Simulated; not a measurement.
# CuCd2P2B8, PBE: a self-consistent calculation at fixed positions

Program: an electronic-structure code (development build), plane waves with its own PAW datasets. The cell is a known structure type with other elements put in, at an estimated volume. It was generated, and needn't be a real material.

## Input

Lengths are in Å, energies in eV and positions fractional. Keys for the starting density, mixing and convergence are left out.

```yaml
crystal:
  lattice:
    - [4.748295, 0.0, 0.0]
    - [1.895538, 5.186529, 0.0]
    - [0.425775, 1.764861, 6.399243]
  atoms:
    - { symbol: Cu, position: [0.0, 0.0, 0.0] }
    - { symbol: Cd, position: [0.2932, 0.28014, 0.31066] }
    - { symbol: Cd, position: [0.7068, 0.71986, 0.68934] }
    - { symbol: P, position: [0.37203, 0.3199, 0.78682] }
    - { symbol: P, position: [0.62797, 0.6801, 0.21318] }
    - { symbol: B, position: [0.798, 0.3928, 0.3243] }
    - { symbol: B, position: [0.202, 0.6072, 0.6757] }
    - { symbol: B, position: [0.311, 0.6921, 0.1636] }
    - { symbol: B, position: [0.689, 0.3079, 0.8364] }
    - { symbol: B, position: [0.2297, 0.2256, 0.9932] }
    - { symbol: B, position: [0.7703, 0.7744, 0.0068] }
    - { symbol: B, position: [0.3801, 0.1346, 0.6523] }
    - { symbol: B, position: [0.6199, 0.8654, 0.3477] }
kpoints:
  mp_grid: { grid: [4, 4, 3], shift: [0.5, 0.5, 0.5] }
magnetization:
  spin_polarized: false
scf:
  occupations: { method: fermi_dirac }
  lower_state_search: "off"
hamiltonian:
  pseudopotentials: { kind: paw }
  xc: pbe
basis:
  ecutwfc: 420
```

## Result

- Free energy: -25855.9575 eV per cell, -1988.9198 eV per atom (its zero depends on the PAW datasets)
- Energy extrapolated to zero smearing: -25855.8775 eV per cell
- Valence electrons: 93
- k-points at the start of the run: 24
- Spin: not polarised

Electrons near each atom are the smooth valence density's integral over a sphere (radii in Å: Cu 1.40, Cd 1.40, P 1.39, B 1.15). The spheres may overlap, only waves up to 11 Å⁻¹ are summed, and the values aren't ionic charges.

| Atom | Electrons |
|---|---|
| Cu 1 | 19.41 |
| Cd 2 | 19.19 |
| Cd 3 | 19.19 |
| P 4 | 7.53 |
| P 5 | 7.53 |
| B 6 | 3.12 |
| B 7 | 3.12 |
| B 8 | 3.30 |
| B 9 | 3.30 |
| B 10 | 3.33 |
| B 11 | 3.33 |
| B 12 | 3.24 |
| B 13 | 3.24 |

Long-wave Fourier components of the smooth valence density, as its integral over the cell times exp(-iG·r), in electrons:

| h k l | d, Å | Re | Im |
|---|---|---|---|
| 0 0 1 | 6.399 | 8.61 | 0.00 |
| 0 1 0 | 5.000 | 6.29 | 0.00 |
| 0 1 1 | 4.574 | -2.34 | 0.00 |
| 1 0 0 | 4.457 | 0.61 | 0.00 |
| 1 1 0 | 4.086 | -16.6 | 0.00 |
| 1 1 1 | 3.781 | 29.8 | 0.00 |
| 1 0 -1 | 3.714 | 39.8 | 0.00 |
| 1 0 1 | 3.604 | -2.39 | 0.00 |
| 0 1 -1 | 3.513 | 36.2 | 0.00 |
| 0 0 2 | 3.200 | -10.3 | 0.00 |
| 1 1 -1 | 3.184 | 18.9 | 0.00 |
| 0 1 2 | 3.094 | 44.0 | 0.00 |
| 1 -1 0 | 2.877 | 42.3 | 0.00 |
| 1 -1 -1 | 2.814 | 6.40 | 0.00 |

This state isn't known to be the ground state.
